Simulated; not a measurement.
# Sr4Au4In2, r2SCAN: a self-consistent calculation at fixed positions

Program: an electronic-structure code (development build), plane waves with its own PAW datasets. The cell is a known structure type with other elements put in, then strained and with its atoms displaced. It was generated, and needn't be a real material.

## Input

Lengths are in Å, energies in eV and positions fractional. Keys for the starting density, mixing and convergence are left out.

```yaml
crystal:
  lattice:
    - [-0.050313, 6.080625, -0.027515]
    - [5.451162, -3.084026, -0.028755]
    - [2.098163, 0.020419, -8.17905]
  atoms:
    - { symbol: Sr, position: [0.480561, 0.708167, 0.644333] }
    - { symbol: Sr, position: [0.783743, 0.310545, 0.84948] }
    - { symbol: Sr, position: [0.508892, 0.306343, 0.352204] }
    - { symbol: Sr, position: [0.210253, 0.706485, 0.146565] }
    - { symbol: Au, position: [0.258829, 0.271378, 0.002101] }
    - { symbol: Au, position: [0.983432, 0.725234, 0.500499] }
    - { symbol: Au, position: [0.744208, 0.741055, 0.996046] }
    - { symbol: Au, position: [0.010999, 0.265408, 0.501522] }
    - { symbol: In, position: [0.133464, 0.002258, 0.748811] }
    - { symbol: In, position: [0.865402, 0.008202, 0.248361] }
kpoints:
  mp_grid: { grid: [4, 4, 3], shift: [0.5, 0.5, 0.5] }
magnetization:
  spin_polarized: false
scf:
  occupations: { method: fermi_dirac }
  lower_state_search: "off"
hamiltonian:
  pseudopotentials: { kind: paw }
  xc: r2scan
basis:
  ecutwfc: 500
```

## Result

- Free energy: -78105.4882 eV per cell, -7810.5488 eV per atom (its zero depends on the PAW datasets)
- Energy extrapolated to zero smearing: -78105.3993 eV per cell
- Valence electrons: 142
- k-points at the start of the run: 24
- Spin: not polarised

Electrons near each atom are the smooth valence density's integral over a sphere (radii in Å: Sr 1.40, Au 1.40, In 1.40). The spheres may overlap, only waves up to 11 Å⁻¹ are summed, and the values aren't ionic charges.

| Atom | Electrons |
|---|---|
| Sr 1 | 8.02 |
| Sr 2 | 8.02 |
| Sr 3 | 8.03 |
| Sr 4 | 8.02 |
| Au 5 | 17.91 |
| Au 6 | 17.90 |
| Au 7 | 17.91 |
| Au 8 | 17.92 |
| In 9 | 11.57 |
| In 10 | 11.55 |

Long-wave Fourier components of the smooth valence density, as its integral over the cell times exp(-iG·r), in electrons:

| h k l | d, Å | Re | Im |
|---|---|---|---|
| 0 0 1 | 8.162 | -0.20 | 0.45 |
| 1 -1 0 | 5.302 | 33.6 | 0.66 |
| 0 1 0 | 5.245 | 4.97 | -0.25 |
| 1 0 0 | 5.219 | 33.6 | 0.21 |
| 0 1 1 | 5.038 | 0.08 | 0.17 |
| 1 -1 -1 | 4.715 | 16.5 | 0.35 |
| 1 0 1 | 4.695 | -17.3 | -0.01 |
| 1 -1 1 | 4.218 | 27.4 | 0.09 |
| 1 0 -1 | 4.149 | -26.2 | -0.39 |
| 0 0 2 | 4.081 | 32.3 | -0.53 |
| 0 1 -1 | 3.974 | 1.60 | 0.33 |
| 0 1 2 | 3.715 | -2.42 | -0.29 |
| 1 0 2 | 3.450 | 3.86 | -0.49 |
| 1 -1 -2 | 3.442 | 5.28 | -0.25 |

This state isn't known to be the ground state.
